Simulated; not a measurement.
# Eu2Ga2Cu10, r2SCAN: a self-consistent calculation at fixed positions

Program: an electronic-structure code (development build), plane waves with its own PAW datasets. The cell is a known structure type with other elements put in, at an estimated volume. It was generated, and needn't be a real material.

## Input

Lengths are in Å, energies in eV and positions fractional. Keys for the starting density, mixing and convergence are left out.

```yaml
crystal:
  lattice:
    - [5.04261, 0.0, 0.0]
    - [-2.521305, 4.367031, 0.0]
    - [-2.521305, 1.455677, 10.084299]
  atoms:
    - { symbol: Eu, position: [0.0, 0.0, 0.0] }
    - { symbol: Eu, position: [0.5, 0.5, 0.5001] }
    - { symbol: Ga, position: [0.38966, 0.61034, 0.16908] }
    - { symbol: Ga, position: [0.61034, 0.38966, 0.83092] }
    - { symbol: Cu, position: [0.16594, 0.83406, 0.49782] }
    - { symbol: Cu, position: [0.83406, 0.16594, 0.50218] }
    - { symbol: Cu, position: [0.69767, 0.30233, 0.09291] }
    - { symbol: Cu, position: [0.30233, 0.69767, 0.90709] }
    - { symbol: Cu, position: [0.43144, 0.06816, 0.29502] }
    - { symbol: Cu, position: [0.93184, 0.06826, 0.29502] }
    - { symbol: Cu, position: [0.93174, 0.56856, 0.29502] }
    - { symbol: Cu, position: [0.06816, 0.43144, 0.70498] }
    - { symbol: Cu, position: [0.06826, 0.93184, 0.70498] }
    - { symbol: Cu, position: [0.56856, 0.93174, 0.70498] }
kpoints:
  mp_grid: { grid: [4, 4, 2], shift: [0.5, 0.5, 0.5] }
magnetization:
  spin_polarized: false
scf:
  occupations: { method: fermi_dirac, width: 0.0145 }
  lower_state_search: standard
hamiltonian:
  pseudopotentials: { kind: paw }
  xc: r2scan
basis:
  ecutwfc: 500
```

## Result

- Free energy: -91440.8980 eV per cell, -6531.4927 eV per atom (its zero depends on the PAW datasets)
- Energy extrapolated to zero smearing: -91440.8930 eV per cell
- Valence electrons: 250
- k-points at the start of the run: 16
- Spin: not polarised

Electrons near each atom are the smooth valence density's integral over a sphere (radii in Å: Eu 1.40, Ga 1.40, Cu 1.40). The spheres may overlap, only waves up to 11 Å⁻¹ are summed, and the values aren't ionic charges.

| Atom | Electrons |
|---|---|
| Eu 1 | 14.76 |
| Eu 2 | 14.75 |
| Ga 3 | 11.84 |
| Ga 4 | 11.84 |
| Cu 5 | 18.74 |
| Cu 6 | 18.74 |
| Cu 7 | 18.54 |
| Cu 8 | 18.54 |
| Cu 9 | 18.75 |
| Cu 10 | 18.75 |
| Cu 11 | 18.75 |
| Cu 12 | 18.75 |
| Cu 13 | 18.75 |
| Cu 14 | 18.75 |

Long-wave Fourier components of the smooth valence density, as its integral over the cell times exp(-iG·r), in electrons:

| h k l | d, Å | Re | Im |
|---|---|---|---|
| 0 0 1 | 10.084 | -24.9 | 0.01 |
| 0 0 2 | 5.042 | -24.1 | -0.02 |
| 0 1 0 | 4.322 | 19.7 | 0.00 |
| 1 0 0 | 4.322 | 19.7 | 0.00 |
| 1 -1 -1 | 4.322 | 19.7 | -0.01 |
| 0 1 1 | 4.196 | -35.4 | -0.01 |
| 1 0 -1 | 4.196 | -35.3 | 0.01 |
| 1 -1 0 | 4.196 | -35.4 | 0.00 |
| 0 1 -1 | 3.782 | 0.02 | 0.01 |
| 1 0 1 | 3.782 | 0.03 | -0.01 |
| 0 1 2 | 3.541 | -14.5 | 0.01 |
| 1 0 -2 | 3.541 | -14.5 | -0.01 |
| 1 -1 1 | 3.541 | -14.5 | 0.01 |
| 0 0 3 | 3.361 | 13.7 | 0.02 |

This state isn't known to be the ground state.
